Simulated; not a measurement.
# K2F2, HSE06: a self-consistent calculation at fixed positions

Program: an electronic-structure code (development build), plane waves with its own PAW datasets. The cell is strained, with displaced atoms. It was generated, and needn't be a real material.

## Input

Lengths are in Å, energies in eV and positions fractional. Keys for the starting density, mixing and convergence are left out.

```yaml
crystal:
  lattice:
    - [-2.746532, 0.000942, 2.595446]
    - [2.583265, -0.02848, 2.432179]
    - [-0.029422, 5.272342, -0.027538]
  atoms:
    - { symbol: K, position: [0.015851, 0.979083, 0.014758] }
    - { symbol: K, position: [0.508468, 0.487009, 0.493623] }
    - { symbol: F, position: [0.965184, 0.018813, 0.473532] }
    - { symbol: F, position: [0.459177, 0.51484, 0.992805] }
kpoints:
  mp_grid: { grid: [3, 3, 2], shift: [0, 0, 0] }
magnetization:
  spin_polarized: false
scf:
  occupations: { method: fermi_dirac }
hamiltonian:
  pseudopotentials: { kind: paw }
  xc: hse06
basis:
  ecutwfc: 420
```

## Result

The hybrid ran on the mesh above. Its free energy and density were then corrected to a 5×5×4 mesh, by adding the change that a PBE run showed between the two meshes.

- Free energy: -4698.7176 eV per cell, -1174.6794 eV per atom (its zero depends on the PAW datasets)
- Valence electrons: 32
- k-points at the start of the run: 10
- Spin: not polarised

Electrons near each atom are the smooth valence density's integral over a sphere (radii in Å: K 1.40, F 0.96). The spheres may overlap, only waves up to 11 Å⁻¹ are summed, and the values aren't ionic charges.

| Atom | Electrons |
|---|---|
| K 1 | 7.93 |
| K 2 | 7.91 |
| F 3 | 6.75 |
| F 4 | 6.75 |

Long-wave Fourier components of the smooth valence density, as its integral over the cell times exp(-iG·r), in electrons:

| h k l | d, Å | Re | Im |
|---|---|---|---|
| 0 0 1 | 5.272 | 0.07 | -1.75 |
| 1 0 0 | 3.772 | 0.04 | -0.51 |
| 0 1 0 | 3.542 | -0.04 | 0.14 |
| 1 0 -1 | 3.068 | -0.90 | -2.00 |
| 1 0 1 | 3.068 | -0.42 | -4.87 |
| 0 1 -1 | 2.961 | -0.95 | 3.66 |
| 0 1 1 | 2.919 | -1.16 | 0.80 |
| 1 -1 0 | 2.661 | 18.7 | 1.90 |
| 0 0 2 | 2.636 | 18.9 | 1.71 |
| 1 1 0 | 2.510 | 18.3 | 1.58 |
| 1 -1 1 | 2.386 | 0.04 | -1.34 |
| 1 -1 -1 | 2.364 | -0.13 | 0.75 |
| 1 1 -1 | 2.276 | -0.05 | 1.34 |
| 1 1 1 | 2.256 | 0.07 | -0.72 |

This state isn't known to be the ground state.
